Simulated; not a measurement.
# SiO4Ca2, a composed functional: a self-consistent calculation at fixed positions

Program: an electronic-structure code (development build), plane waves with its own PAW datasets. The cell is a known structure type with other elements put in, then strained and with its atoms displaced. It was generated, and needn't be a real material.

## Input

Lengths are in Å, energies in eV and positions fractional. Keys for the starting density, mixing and convergence are left out.

```yaml
crystal:
  lattice:
    - [0.082034, 3.602446, 0.030335]
    - [3.725588, 0.082034, 0.136704]
    - [1.684346, 1.793539, -5.904633]
  atoms:
    - { symbol: Si, position: [0.99655, 0.996863, 0.997656] }
    - { symbol: O, position: [0.146685, 0.163279, 0.682113] }
    - { symbol: O, position: [0.835678, 0.838664, 0.325001] }
    - { symbol: O, position: [0.994596, 0.498163, 0.997653] }
    - { symbol: O, position: [0.498503, 0.999623, 0.004572] }
    - { symbol: Ca, position: [0.339918, 0.339485, 0.296579] }
    - { symbol: Ca, position: [0.643149, 0.649596, 0.701076] }
kpoints:
  mp_grid: { grid: [5, 5, 3], shift: [0.0, 0.5, 0.0] }
magnetization:
  spin_polarized: false
scf:
  occupations: { method: fermi_dirac, width: 0.0686 }
  lower_state_search: "off"
hamiltonian:
  pseudopotentials: { kind: paw }
  xc: { exchange: r2scan, correlation: pbe }
basis:
  ecutwfc: 500
```

## Result

- Free energy: -6568.2127 eV per cell, -938.3161 eV per atom (its zero depends on the PAW datasets)
- Energy extrapolated to zero smearing: -6568.2127 eV per cell
- Valence electrons: 48
- k-points at the start of the run: 38
- Spin: not polarised

Electrons near each atom are the smooth valence density's integral over a sphere (radii in Å: Si 1.40, O 0.95, Ca 1.40). The spheres may overlap, only waves up to 11 Å⁻¹ are summed, and the values aren't ionic charges.

| Atom | Electrons |
|---|---|
| Si 1 | 5.24 |
| O 2 | 5.76 |
| O 3 | 5.74 |
| O 4 | 5.88 |
| O 5 | 5.92 |
| Ca 6 | 8.51 |
| Ca 7 | 8.52 |

Long-wave Fourier components of the smooth valence density, as the integral over the cell of the density times exp(-iG·r), in electrons:

| h k l | d, Å | Re | Im |
|---|---|---|---|
| 0 0 1 | 5.976 | 4.20 | 0.03 |
| 0 1 0 | 3.623 | -0.58 | -0.30 |
| 0 1 1 | 3.477 | -1.27 | -0.70 |
| 1 0 0 | 3.460 | -0.50 | 0.07 |
| 1 0 1 | 3.433 | -1.41 | 0.09 |
| 0 0 2 | 2.988 | -5.08 | 0.03 |
| 0 1 -1 | 2.821 | 2.04 | 0.28 |
| 1 0 -1 | 2.690 | 1.85 | -0.29 |
| 1 0 2 | 2.652 | 1.59 | 1.06 |
| 1 1 1 | 2.644 | 10.5 | 1.04 |
| 0 1 2 | 2.624 | 1.54 | 0.51 |
| 1 -1 0 | 2.530 | 10.0 | 0.56 |
| 1 1 0 | 2.475 | -14.1 | -0.66 |
| 1 1 2 | 2.364 | -12.8 | -0.30 |

This state isn't known to be the ground state.
